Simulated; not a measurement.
# RhLa, PBE with spin-orbit coupling: a self-consistent calculation at fixed positions

Program: an electronic-structure code (development build), plane waves with its own PAW datasets. The cell is a known structure type with other elements put in, then strained and with its atoms displaced. It was generated, and needn't be a real material.

## Input

Lengths are in Å, energies in eV and positions fractional. Keys for the starting density, mixing and convergence are left out.

```yaml
crystal:
  lattice:
    - [3.492979, -0.049096, -0.011191]
    - [-0.049096, 3.419838, 0.030509]
    - [-0.011191, 0.030509, 3.535013]
  atoms:
    - { symbol: Rh, position: [0.942261, 0.98652, 0.97657], spin: 1, spin_axis: [-0.00317, 0.00863, 0.99996] }
    - { symbol: La, position: [0.520904, 0.50766, 0.503346] }
kpoints:
  mp_grid: { grid: [5, 5, 5], shift: [0.0, 0.5, 0.5] }
magnetization:
  noncollinear: true
  spin_orbit: true
scf:
  occupations: { method: fermi_dirac }
hamiltonian:
  pseudopotentials: { kind: paw_fr }
  xc: pbe
basis:
  ecutwfc: 420
```

## Result

- Free energy: -12661.0987 eV per cell, -6330.5494 eV per atom (its zero depends on the PAW datasets)
- Energy extrapolated to zero smearing: -12661.0785 eV per cell
- Valence electrons: 28
- k-points at the start of the run: 125
- Spin: spinor wavefunctions, with every site's spin moment under 0.01 μB

Electrons near each atom are the smooth valence density's integral over a sphere (radii in Å: Rh 1.40, La 1.40). The spheres may overlap, only waves up to 11 Å⁻¹ are summed, and the values aren't ionic charges.

| Atom | Electrons |
|---|---|
| Rh 1 | 16.36 |
| La 2 | 8.46 |

Long-wave Fourier components of the smooth valence density, as its integral over the cell times exp(-iG·r), in electrons:

| h k l | d, Å | Re | Im |
|---|---|---|---|
| 0 0 1 | 3.535 | 6.88 | 1.91 |
| 1 0 0 | 3.492 | 6.22 | 4.99 |
| 0 1 0 | 3.418 | 6.94 | 1.26 |
| 1 0 -1 | 2.492 | 11.5 | 1.62 |
| 0 1 1 | 2.479 | 11.4 | 1.88 |
| 1 -1 0 | 2.478 | 11.3 | 2.23 |
| 1 0 1 | 2.477 | 10.4 | 3.94 |
| 0 1 -1 | 2.436 | 11.3 | -0.62 |
| 1 1 0 | 2.409 | 10.2 | 3.29 |
| 1 -1 -1 | 2.045 | 5.22 | 0.99 |
| 1 -1 1 | 2.013 | 4.60 | 2.92 |
| 1 1 1 | 1.998 | 4.04 | 4.00 |
| 1 1 -1 | 1.983 | 4.84 | 2.16 |
| 0 0 2 | 1.767 | 5.84 | 1.53 |

This state isn't known to be the ground state.
